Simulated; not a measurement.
# Mg2Bi2Ba, PBE: a self-consistent calculation at fixed positions

Program: an electronic-structure code (development build), plane waves with its own PAW datasets. The cell is a crystal's, with a point defect. It was generated, and needn't be a real material.

## Input

Lengths are in Å, energies in eV and positions fractional. Keys for the starting density, mixing and convergence are left out.

```yaml
crystal:
  lattice:
    - [2.43263, 4.23492, 0.002602]
    - [-2.446485, 4.242919, 0.0]
    - [0.0044, 0.002541, 8.237324]
  atoms:
    - { symbol: Mg, position: [0.33274, 0.289074, 0.299003] }
    - { symbol: Bi, position: [0.740542, 0.638981, 0.75034] }
    - { symbol: Mg, position: [0.261997, 0.437912, 0.63522] }
    - { symbol: Bi, position: [0.670029, 0.67955, 0.348346] }
    - { symbol: Ba, position: [0.03326, 0.961537, 0.988348] }
kpoints:
  mp_grid: { grid: [4, 4, 3], shift: [0.0, 0.5, 0.0] }
magnetization:
  spin_polarized: false
scf:
  occupations: { method: fermi_dirac }
  lower_state_search: "off"
hamiltonian:
  pseudopotentials: { kind: paw }
  xc: pbe
basis:
  ecutwfc: 420
```

## Result

- Free energy: -34590.5126 eV per cell, -6918.1025 eV per atom (its zero depends on the PAW datasets)
- Energy extrapolated to zero smearing: -34590.4723 eV per cell
- Valence electrons: 60
- k-points at the start of the run: 24
- Spin: not polarised

Electrons near each atom are the smooth valence density's integral over a sphere (radii in Å: Mg 1.40, Bi 1.40, Ba 1.40). The spheres may overlap, only waves up to 11 Å⁻¹ are summed, and the values aren't ionic charges.

| Atom | Electrons |
|---|---|
| Mg 1 | 9.02 |
| Bi 2 | 13.06 |
| Mg 3 | 9.02 |
| Bi 4 | 12.94 |
| Ba 5 | 7.38 |

Long-wave Fourier components of the smooth valence density, as the integral over the cell of the density times exp(-iG·r), in electrons:

| h k l | d, Å | Re | Im |
|---|---|---|---|
| 0 0 1 | 8.237 | -8.48 | 1.27 |
| 1 1 0 | 4.239 | -16.9 | -2.54 |
| 0 1 0 | 4.235 | -15.5 | 8.22 |
| 1 0 0 | 4.223 | -4.96 | 3.83 |
| 0 0 2 | 4.119 | -16.2 | 7.44 |
| 1 1 1 | 3.770 | 11.2 | -0.36 |
| 1 1 -1 | 3.768 | 11.4 | -3.22 |
| 0 1 -1 | 3.767 | 17.7 | 6.43 |
| 0 1 1 | 3.765 | 6.98 | -5.80 |
| 1 0 1 | 3.760 | 5.54 | 8.12 |
| 1 0 -1 | 3.756 | 12.3 | -5.67 |
| 1 1 2 | 2.955 | 24.6 | -1.97 |
| 0 1 -2 | 2.953 | 17.0 | -4.31 |
| 1 1 -2 | 2.953 | 5.16 | 7.23 |

This state isn't known to be the ground state.
